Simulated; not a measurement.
# Pd3Tl3Sc3, a composed functional: a self-consistent calculation at fixed positions

Program: an electronic-structure code (development build), plane waves with its own PAW datasets. The cell is a known structure type with other elements put in, then strained and with its atoms displaced. It was generated, and needn't be a real material.

## Input

Lengths are in Å, energies in eV and positions fractional. Keys for the starting density, mixing and convergence are left out.

```yaml
crystal:
  lattice:
    - [3.642515, 6.355822, 0.095816]
    - [-3.669901, 6.371633, 0.081539]
    - [0.006912, 0.049573, 3.515971]
  atoms:
    - { symbol: Pd, position: [0.976828, 0.006538, 0.502696] }
    - { symbol: Tl, position: [0.226678, 0.753338, 0.920745] }
    - { symbol: Tl, position: [0.755011, 0.027285, 0.049463] }
    - { symbol: Tl, position: [0.988643, 0.214522, 0.010082] }
    - { symbol: Pd, position: [0.362833, 0.30536, 0.001712] }
    - { symbol: Pd, position: [0.641323, 0.677063, 0.07832] }
    - { symbol: Sc, position: [0.564405, 0.428058, 0.533545] }
    - { symbol: Sc, position: [0.409728, 0.0023, 0.476359] }
    - { symbol: Sc, position: [0.995349, 0.590638, 0.497635] }
kpoints:
  mp_grid: { grid: [3, 3, 5], shift: [0.5, 0.0, 0.5] }
magnetization:
  spin_polarized: false
scf:
  occupations: { method: gaussian, width: 0.0541 }
  lower_state_search: "off"
hamiltonian:
  pseudopotentials: { kind: paw }
  xc: { exchange: { rpw86: 0.3, pbe: 0.7 }, correlation: lyp }
basis:
  ecutwfc: 420
```

## Result

- Free energy: -61736.5066 eV per cell, -6859.6118 eV per atom (its zero depends on the PAW datasets)
- Energy extrapolated to zero smearing: -61736.5029 eV per cell
- Valence electrons: 126
- k-points at the start of the run: 23
- Spin: not polarised

Electrons near each atom are the smooth valence density's integral over a sphere (radii in Å: Pd 1.40, Tl 1.40, Sc 1.40). The spheres may overlap, only waves up to 11 Å⁻¹ are summed, and the values aren't ionic charges.

| Atom | Electrons |
|---|---|
| Pd 1 | 18.48 |
| Tl 2 | 11.77 |
| Tl 3 | 12.01 |
| Tl 4 | 11.87 |
| Pd 5 | 17.53 |
| Pd 6 | 17.44 |
| Sc 7 | 9.70 |
| Sc 8 | 9.65 |
| Sc 9 | 9.50 |

Long-wave Fourier components of the smooth valence density, as its integral over the cell times exp(-iG·r), in electrons:

| h k l | d, Å | Re | Im |
|---|---|---|---|
| 1 1 0 | 6.362 | 11.1 | 3.04 |
| 0 1 0 | 6.352 | 10.0 | -2.15 |
| 1 0 0 | 6.328 | 0.97 | 2.45 |
| 1 2 0 | 3.676 | 25.3 | 1.53 |
| 2 1 0 | 3.662 | 26.0 | 2.95 |
| 1 -1 0 | 3.656 | 23.1 | 2.11 |
| 0 0 1 | 3.515 | 13.1 | -4.91 |
| 2 2 0 | 3.181 | 4.59 | 2.73 |
| 0 2 0 | 3.176 | 1.76 | -9.19 |
| 2 0 0 | 3.164 | 14.2 | 4.60 |
| 1 1 1 | 3.114 | -12.3 | 7.71 |
| 1 0 1 | 3.096 | -4.46 | 2.51 |
| 0 1 1 | 3.089 | -6.20 | -5.34 |
| 0 1 -1 | 3.062 | -8.94 | -2.22 |

This state isn't known to be the ground state.
